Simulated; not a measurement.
# Hf2Zn4, PBEsol: a self-consistent calculation at fixed positions

Program: an electronic-structure code (development build), plane waves with its own PAW datasets. The cell matches entry 7221109 of the Crystallography Open Database, at 1.026 times its volume per atom.

## Input

Lengths are in Å, energies in eV and positions fractional. Keys for the starting density, mixing and convergence are left out.

```yaml
crystal:
  lattice:
    - [0.0, 3.692096, 3.692096]
    - [3.692096, 0.0, 3.692096]
    - [3.692096, 3.692096, 0.0]
  atoms:
    - { symbol: Hf, position: [0.0, 0.0, 0.0] }
    - { symbol: Hf, position: [0.25, 0.25, 0.25] }
    - { symbol: Zn, position: [0.625, 0.625, 0.625] }
    - { symbol: Zn, position: [0.125, 0.625, 0.625] }
    - { symbol: Zn, position: [0.625, 0.625, 0.125] }
    - { symbol: Zn, position: [0.625, 0.125, 0.625] }
kpoints:
  mp_grid: { grid: [4, 4, 4], shift: [0.0, 0.0, 0.0] }
magnetization:
  spin_polarized: false
scf:
  occupations: { method: fermi_dirac }
  lower_state_search: "off"
hamiltonian:
  pseudopotentials: { kind: paw }
  xc: pbesol
basis:
  ecutwfc: 420
```

## Result

- Free energy: -44321.0347 eV per cell, -7386.8391 eV per atom (its zero depends on the PAW datasets)
- Energy extrapolated to zero smearing: -44320.9268 eV per cell
- Valence electrons: 100
- k-points at the start of the run: 8
- Spin: not polarised

Electrons near each atom are the smooth valence density's integral over a sphere (radii in Å: Hf 1.40, Zn 1.40). The spheres may overlap, only waves up to 11 Å⁻¹ are summed, and the values aren't ionic charges.

| Atom | Electrons |
|---|---|
| Hf 1 | 23.90 |
| Hf 2 | 23.90 |
| Zn 3 | 11.49 |
| Zn 4 | 11.49 |
| Zn 5 | 11.49 |
| Zn 6 | 11.49 |

Long-wave Fourier components of the smooth valence density, as its integral over the cell times exp(-iG·r), in electrons:

| h k l | d, Å | Re | Im |
|---|---|---|---|
| 0 0 1 | 4.263 | 6.88 | -6.88 |
| 0 1 0 | 4.263 | 6.88 | -6.88 |
| 1 0 0 | 4.263 | 6.88 | -6.88 |
| 1 1 1 | 4.263 | 6.88 | 6.88 |
| 1 2 1 | 2.611 | 31.2 | 0.00 |
| 2 1 1 | 2.611 | 31.2 | 0.00 |
| 0 1 -1 | 2.611 | 31.2 | 0.00 |
| 1 0 -1 | 2.611 | 31.2 | 0.00 |
| 1 1 2 | 2.611 | 31.2 | 0.00 |
| 1 -1 0 | 2.611 | 31.2 | 0.00 |
| 0 1 2 | 2.226 | 23.4 | 23.4 |
| 0 2 1 | 2.226 | 23.4 | 23.4 |
| 1 0 2 | 2.226 | 23.4 | 23.4 |
| 1 1 -1 | 2.226 | 23.4 | -23.4 |

This state isn't known to be the ground state.
